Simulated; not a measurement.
# PB5O4Lu2C4, a composed functional: a self-consistent calculation at fixed positions

Program: an electronic-structure code (development build), plane waves with its own PAW datasets. The cell is a stack of two films. It was generated, and needn't be a real material.

## Input

Lengths are in Å, energies in eV and positions fractional. Keys for the starting density, mixing and convergence are left out.

```yaml
crystal:
  lattice:
    - [7.247074, -0.013588, 0.027082]
    - [-0.007462, 4.000347, 0.024542]
    - [0.022655, 0.037384, 6.135299]
  atoms:
    - { symbol: P, position: [0.967102, 0.26174, 0.235225] }
    - { symbol: B, position: [0.691815, 0.765828, 0.229477] }
    - { symbol: O, position: [0.592245, 0.874158, 0.060091] }
    - { symbol: O, position: [0.824182, 0.518212, 0.133018] }
    - { symbol: O, position: [0.091654, 0.103142, 0.041703] }
    - { symbol: O, position: [0.818958, 0.007008, 0.348783] }
    - { symbol: Lu, position: [0.833298, 0.652023, 0.617353] }
    - { symbol: Lu, position: [0.321788, 0.629262, 0.611207] }
    - { symbol: B, position: [0.952278, 0.156179, 0.917991] }
    - { symbol: B, position: [0.079623, 0.17299, 0.4739] }
    - { symbol: B, position: [0.216965, 0.156394, 0.918061] }
    - { symbol: B, position: [0.576926, 0.157286, 0.734032] }
    - { symbol: C, position: [0.734651, 0.152951, 0.898099] }
    - { symbol: C, position: [0.058598, 0.149048, 0.715315] }
    - { symbol: C, position: [0.408452, 0.147284, 0.916964] }
    - { symbol: C, position: [0.581413, 0.153875, 0.487657] }
kpoints:
  mp_grid: { grid: [3, 5, 3], shift: [0.0, 0.0, 0.0] }
magnetization:
  spin_polarized: false
scf:
  occupations: { method: tetrahedron }
  lower_state_search: "off"
hamiltonian:
  pseudopotentials: { kind: paw }
  xc: { exchange: r2scan, correlation: pbesol }
basis:
  ecutwfc: 500
```

## Result

- Free energy: -34332.0762 eV per cell, -2145.7548 eV per atom (its zero depends on the PAW datasets)
- Valence electrons: 110
- k-points at the start of the run: 23
- Spin: not polarised

Electrons near each atom are the smooth valence density's integral over a sphere (radii in Å: P 1.39, B 1.15, O 0.95, Lu 1.40, C 1.06). The spheres may overlap, only waves up to 11 Å⁻¹ are summed, and the values aren't ionic charges.

| Atom | Electrons |
|---|---|
| P 1 | 8.11 |
| B 2 | 4.54 |
| O 3 | 5.86 |
| O 4 | 6.01 |
| O 5 | 6.53 |
| O 6 | 6.05 |
| Lu 7 | 22.93 |
| Lu 8 | 22.69 |
| B 9 | 5.20 |
| B 10 | 3.63 |
| B 11 | 5.47 |
| B 12 | 3.87 |
| C 13 | 3.98 |
| C 14 | 4.44 |
| C 15 | 4.04 |
| C 16 | 3.70 |

Long-wave Fourier components of the smooth valence density, as its integral over the cell times exp(-iG·r), in electrons:

| h k l | d, Å | Re | Im |
|---|---|---|---|
| 1 0 0 | 7.247 | 9.07 | 12.9 |
| 0 0 1 | 6.135 | -19.0 | 22.6 |
| 1 0 1 | 4.700 | 9.50 | -2.40 |
| 1 0 -1 | 4.665 | -10.2 | 4.44 |
| 0 1 0 | 4.000 | -6.27 | 14.0 |
| 2 0 0 | 3.623 | -18.5 | 24.9 |
| 1 -1 0 | 3.508 | 5.50 | 7.95 |
| 1 1 0 | 3.496 | -5.75 | -3.51 |
| 0 1 1 | 3.370 | 7.80 | -34.5 |
| 0 1 -1 | 3.332 | 31.0 | -8.66 |
| 2 0 1 | 3.130 | -0.79 | -32.4 |
| 2 0 -1 | 3.110 | 29.2 | -14.1 |
| 0 0 2 | 3.067 | 10.3 | -33.7 |
| 1 1 1 | 3.057 | -10.4 | -11.0 |

This state isn't known to be the ground state.
